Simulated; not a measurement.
# Ho4N4, r2SCAN: a self-consistent calculation at fixed positions

Program: an electronic-structure code (development build), plane waves with its own PAW datasets. The cell is strained, with displaced atoms. It was generated, and needn't be a real material.

## Input

Lengths are in Å, energies in eV and positions fractional. Keys for the starting density, mixing and convergence are left out.

```yaml
crystal:
  lattice:
    - [-2.39208, 0.000231, 2.385411]
    - [2.385168, -4.778155, 2.378037]
    - [2.383555, 4.777004, 2.377349]
  atoms:
    - { symbol: Ho, position: [0.060439, 0.016456, 0.023743], spin: 4.0 }
    - { symbol: Ho, position: [0.951933, 0.511636, 0.513707], spin: 4.0 }
    - { symbol: Ho, position: [0.51774, 0.010169, 0.49526], spin: -4.0 }
    - { symbol: Ho, position: [0.466488, 0.485458, 0.994856], spin: -4.0 }
    - { symbol: "N", position: [0.026215, 0.237946, 0.757902] }
    - { symbol: "N", position: [0.965116, 0.742532, 0.246905] }
    - { symbol: "N", position: [0.481263, 0.235288, 0.279697] }
    - { symbol: "N", position: [0.484682, 0.760366, 0.784826] }
kpoints:
  mp_grid: { grid: [5, 3, 3], shift: [0.5, 0.5, 0.5] }
magnetization:
  spin_polarized: true
scf:
  occupations: { method: fermi_dirac }
hamiltonian:
  pseudopotentials: { kind: paw }
  xc: r2scan
basis:
  ecutwfc: 500
```

## Result

- Free energy: -46881.5884 eV per cell, -5860.1985 eV per atom (its zero depends on the PAW datasets)
- Energy extrapolated to zero smearing: -46881.5875 eV per cell
- Valence electrons: 104
- k-points at the start of the run: 23
- Spin: collinear
- Total spin moment of the cell: about 0.0 μB

Electrons near each atom are the smooth valence density's integral over a sphere (radii in Å: Ho 1.40, N 1.02). The spheres may overlap, only waves up to 11 Å⁻¹ are summed, and the values aren't ionic charges. The spin moments are the program's own, from other spheres that don't overlap.

| Atom | Electrons | Spin moment, μB |
|---|---|---|
| Ho 1 | 19.22 | 3.91 |
| Ho 2 | 19.01 | 3.92 |
| Ho 3 | 19.19 | -3.89 |
| Ho 4 | 19.10 | -3.90 |
| N 5 | 4.98 | 0.01 |
| N 6 | 4.92 | 0.01 |
| N 7 | 5.05 | -0.01 |
| N 8 | 4.92 | -0.01 |

Long-wave Fourier components of the smooth valence density, as its integral over the cell times exp(-iG·r), in electrons:

| h k l | d, Å | Re | Im |
|---|---|---|---|
| 0 1 0 | 5.506 | 0.89 | -3.26 |
| 0 0 1 | 5.504 | 0.35 | -1.10 |
| 0 1 -1 | 4.778 | -0.13 | 2.85 |
| 1 0 0 | 3.378 | -1.38 | -3.13 |
| 0 1 1 | 3.367 | -0.39 | -5.41 |
| 1 -1 0 | 2.882 | 1.31 | -6.29 |
| 1 0 -1 | 2.882 | -0.39 | -12.2 |
| 0 2 -1 | 2.880 | 0.57 | 4.20 |
| 0 1 -2 | 2.879 | -1.14 | -0.89 |
| 1 1 0 | 2.876 | -3.40 | -3.05 |
| 1 0 1 | 2.876 | 0.27 | -13.6 |
| 1 -1 1 | 2.759 | 36.0 | 1.11 |
| 1 1 -1 | 2.758 | 35.9 | -2.22 |
| 0 2 0 | 2.753 | 36.9 | -4.75 |

This state isn't known to be the ground state. An open f shell has many self-consistent states, and a run often ends in a higher one.
